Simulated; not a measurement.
# Tm2Si2O7, r2SCAN: a self-consistent calculation at fixed positions

Program: an electronic-structure code (development build), plane waves with its own PAW datasets. The cell is strained, with displaced atoms. It was generated, and needn't be a real material.

## Input

Lengths are in Å, energies in eV and positions fractional. Keys for the starting density, mixing and convergence are left out.

```yaml
crystal:
  lattice:
    - [3.375973, 4.638829, 0.043503]
    - [3.191652, -4.497673, 0.253243]
    - [0.7228, 0.128039, -4.478498]
  atoms:
    - { symbol: Tm, position: [0.703656, 0.306505, 0.502315] }
    - { symbol: Tm, position: [0.316998, 0.695333, 0.492189] }
    - { symbol: Si, position: [0.217321, 0.219947, 0.076738] }
    - { symbol: Si, position: [0.79244, 0.78425, 0.9304] }
    - { symbol: O, position: [0.399346, 0.392068, 0.778058] }
    - { symbol: O, position: [0.631739, 0.62443, 0.198132] }
    - { symbol: O, position: [0.003652, 0.015282, 0.996689] }
    - { symbol: O, position: [0.379441, 0.078991, 0.284405] }
    - { symbol: O, position: [0.921864, 0.61629, 0.722817] }
    - { symbol: O, position: [0.611662, 0.908209, 0.712267] }
    - { symbol: O, position: [0.081447, 0.38619, 0.272674] }
kpoints:
  mp_grid: { grid: [4, 4, 4], shift: [0.0, 0.5, 0.0] }
magnetization:
  spin_polarized: false
scf:
  occupations: { method: fermi_dirac }
  lower_state_search: standard
hamiltonian:
  pseudopotentials: { kind: paw }
  xc: r2scan
basis:
  ecutwfc: 500
```

## Result

- Free energy: -31117.2606 eV per cell, -2828.8419 eV per atom (its zero depends on the PAW datasets)
- Energy extrapolated to zero smearing: -31116.9079 eV per cell
- Valence electrons: 96
- k-points at the start of the run: 32
- Spin: not polarised

Electrons near each atom are the smooth valence density's integral over a sphere (radii in Å: Tm 1.40, Si 1.40, O 0.95). The spheres may overlap, only waves up to 11 Å⁻¹ are summed, and the values aren't ionic charges.

| Atom | Electrons |
|---|---|
| Tm 1 | 21.00 |
| Tm 2 | 21.04 |
| Si 3 | 7.59 |
| Si 4 | 7.86 |
| O 5 | 5.86 |
| O 6 | 5.97 |
| O 7 | 6.23 |
| O 8 | 5.84 |
| O 9 | 5.93 |
| O 10 | 5.84 |
| O 11 | 5.95 |

Long-wave Fourier components of the smooth valence density, as its integral over the cell times exp(-iG·r), in electrons:

| h k l | d, Å | Re | Im |
|---|---|---|---|
| 1 0 0 | 5.398 | -13.9 | 1.21 |
| 0 1 0 | 5.224 | -14.1 | 0.44 |
| 1 -1 0 | 4.561 | -15.2 | 1.55 |
| 0 0 1 | 4.503 | -30.0 | -0.46 |
| 1 0 1 | 3.688 | 9.04 | -0.81 |
| 0 1 1 | 3.520 | 9.27 | -0.47 |
| 0 1 -1 | 3.310 | 18.9 | 0.18 |
| 1 -1 1 | 3.287 | 36.1 | -0.53 |
| 1 0 -1 | 3.266 | 21.8 | 0.22 |
| 1 1 0 | 3.264 | 17.5 | -3.46 |
| 1 -1 -1 | 3.127 | 33.5 | -1.90 |
| 1 1 1 | 2.797 | -35.6 | 1.85 |
| 2 -1 0 | 2.794 | 22.2 | -2.16 |
| 1 -2 0 | 2.720 | 22.6 | -0.84 |

This state isn't known to be the ground state.
